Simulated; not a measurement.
# Y2Cl6, r2SCAN0: a self-consistent calculation at fixed positions

Program: an electronic-structure code (development build), plane waves with its own PAW datasets. The cell is a known structure type with other elements put in, at an estimated volume, with no exact symmetry. It was generated, and needn't be a real material.

## Input

Lengths are in Å, energies in eV and positions fractional. Keys for the starting density, mixing and convergence are left out.

```yaml
crystal:
  lattice:
    - [6.67954308, -0.03328056, 0.0425774]
    - [-3.36859288, 5.88574526, 0.04312827]
    - [-3.31259572, 2.03726918, 5.90577953]
  atoms:
    - { symbol: "Y", position: [0.984534, 0.982444, 0.008097] }
    - { symbol: "Y", position: [0.508787, 0.50671, 0.500227] }
    - { symbol: Cl, position: [0.149038, 0.65063, 0.265145] }
    - { symbol: Cl, position: [0.381746, 0.277708, 0.257695] }
    - { symbol: Cl, position: [0.745685, 0.847687, 0.272609] }
    - { symbol: Cl, position: [0.853111, 0.332826, 0.771325] }
    - { symbol: Cl, position: [0.654943, 0.729562, 0.76595] }
    - { symbol: Cl, position: [0.256333, 0.146648, 0.738579] }
kpoints:
  mp_grid: { grid: [2, 2, 2], shift: [0, 0, 0] }
magnetization:
  spin_polarized: false
scf:
  occupations: { method: fermi_dirac }
hamiltonian:
  pseudopotentials: { kind: paw }
  xc: r2scan0
basis:
  ecutwfc: 500
```

## Result

The hybrid ran on the mesh above. Its free energy and density were then corrected to a 3×3×3 mesh, by adding the change that an r2SCAN run showed between the two meshes.

- Free energy: -14238.8069 eV per cell, -1779.8509 eV per atom (its zero depends on the PAW datasets)
- Valence electrons: 64
- k-points at the start of the run: 8
- Spin: not polarised

Electrons near each atom are the smooth valence density's integral over a sphere (radii in Å: Y 1.40, Cl 1.28). The spheres may overlap, only waves up to 11 Å⁻¹ are summed, and the values aren't ionic charges.

| Atom | Electrons |
|---|---|
| Y 1 | 8.85 |
| Y 2 | 9.05 |
| Cl 3 | 6.35 |
| Cl 4 | 6.32 |
| Cl 5 | 6.40 |
| Cl 6 | 6.35 |
| Cl 7 | 6.35 |
| Cl 8 | 6.33 |

Long-wave Fourier components of the smooth valence density, as its integral over the cell times exp(-iG·r), in electrons:

| h k l | d, Å | Re | Im |
|---|---|---|---|
| 0 0 1 | 5.904 | -0.80 | -0.39 |
| 1 -1 -1 | 5.537 | -1.14 | 0.23 |
| 0 1 0 | 5.534 | -1.28 | 1.01 |
| 1 0 0 | 5.530 | -1.08 | 2.02 |
| 0 1 1 | 4.942 | 21.7 | 0.54 |
| 1 -1 0 | 4.870 | 22.2 | -0.65 |
| 1 0 -1 | 4.792 | 21.1 | 1.00 |
| 1 0 1 | 3.553 | 7.47 | 1.73 |
| 1 -1 -2 | 3.526 | 8.02 | 1.25 |
| 0 1 -1 | 3.498 | 5.72 | -0.48 |
| 1 -2 -1 | 3.390 | -1.48 | -0.35 |
| 1 1 0 | 3.361 | 2.39 | 1.46 |
| 2 -1 -1 | 3.339 | 1.90 | -0.23 |
| 0 1 2 | 3.063 | -0.60 | -0.31 |

This state isn't known to be the ground state.
